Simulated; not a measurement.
# CuTi3N, PBE: a self-consistent calculation at fixed positions

Program: an electronic-structure code (development build), plane waves with its own PAW datasets. The cell is a known structure type with other elements put in, at an estimated volume. It was generated, and needn't be a real material.

## Input

Lengths are in Å, energies in eV and positions fractional. Keys for the starting density, mixing and convergence are left out.

```yaml
crystal:
  lattice:
    - [3.829285, 0.0, 0.0]
    - [0.0, 3.829285, 0.0]
    - [0.0, 0.0, 3.829285]
  atoms:
    - { symbol: Cu, position: [0.0, 0.0, 0.0], spin: 1, spin_axis: [-0.58221, 0.73159, 0.35469] }
    - { symbol: Ti, position: [0.0, 0.5, 0.5], spin: 1, spin_axis: [-0.16532, -0.00152, -0.98624] }
    - { symbol: Ti, position: [0.5, 0.0, 0.5], spin: 1, spin_axis: [-0.67357, 0.38718, 0.6296] }
    - { symbol: Ti, position: [0.5, 0.5, 0.0], spin: 1, spin_axis: [-0.82759, 0.51043, 0.23357] }
    - { symbol: "N", position: [0.5, 0.5, 0.5] }
kpoints:
  mp_grid: { grid: [5, 5, 5], shift: [0.5, 0.5, 0.5] }
magnetization:
  noncollinear: true
  spin_orbit: false
scf:
  occupations: { method: fermi_dirac }
hamiltonian:
  pseudopotentials: { kind: paw }
  xc: pbe
basis:
  ecutwfc: 420
```

## Result

- Free energy: -14510.8141 eV per cell, -2902.1628 eV per atom (its zero depends on the PAW datasets)
- Energy extrapolated to zero smearing: -14510.7548 eV per cell
- Valence electrons: 60
- k-points at the start of the run: 27
- Spin: spinor wavefunctions, with every site's spin moment under 0.01 μB

Electrons near each atom are the smooth valence density's integral over a sphere (radii in Å: Cu 1.40, Ti 1.40, N 1.02). The spheres may overlap, only waves up to 11 Å⁻¹ are summed, and the values aren't ionic charges.

| Atom | Electrons |
|---|---|
| Cu 1 | 18.93 |
| Ti 2 | 11.93 |
| Ti 3 | 11.93 |
| Ti 4 | 11.93 |
| N 5 | 5.52 |

Long-wave Fourier components of the smooth valence density, as the integral over the cell of the density times exp(-iG·r), in electrons:

| h k l | d, Å | Re | Im |
|---|---|---|---|
| 0 0 1 | 3.829 | 3.41 | 0.00 |
| 0 1 0 | 3.829 | 3.41 | 0.00 |
| 1 0 0 | 3.829 | 3.41 | 0.00 |
| 0 1 1 | 2.708 | 10.3 | 0.00 |
| 0 1 -1 | 2.708 | 10.3 | 0.00 |
| 1 0 1 | 2.708 | 10.3 | 0.00 |
| 1 0 -1 | 2.708 | 10.3 | 0.00 |
| 1 1 0 | 2.708 | 10.3 | 0.00 |
| 1 -1 0 | 2.708 | 10.3 | 0.00 |
| 1 1 1 | 2.211 | 26.0 | 0.00 |
| 1 1 -1 | 2.211 | 26.0 | 0.00 |
| 1 -1 1 | 2.211 | 26.0 | 0.00 |
| 1 -1 -1 | 2.211 | 26.0 | 0.00 |
| 0 0 2 | 1.915 | 26.5 | 0.00 |

This state isn't known to be the ground state.
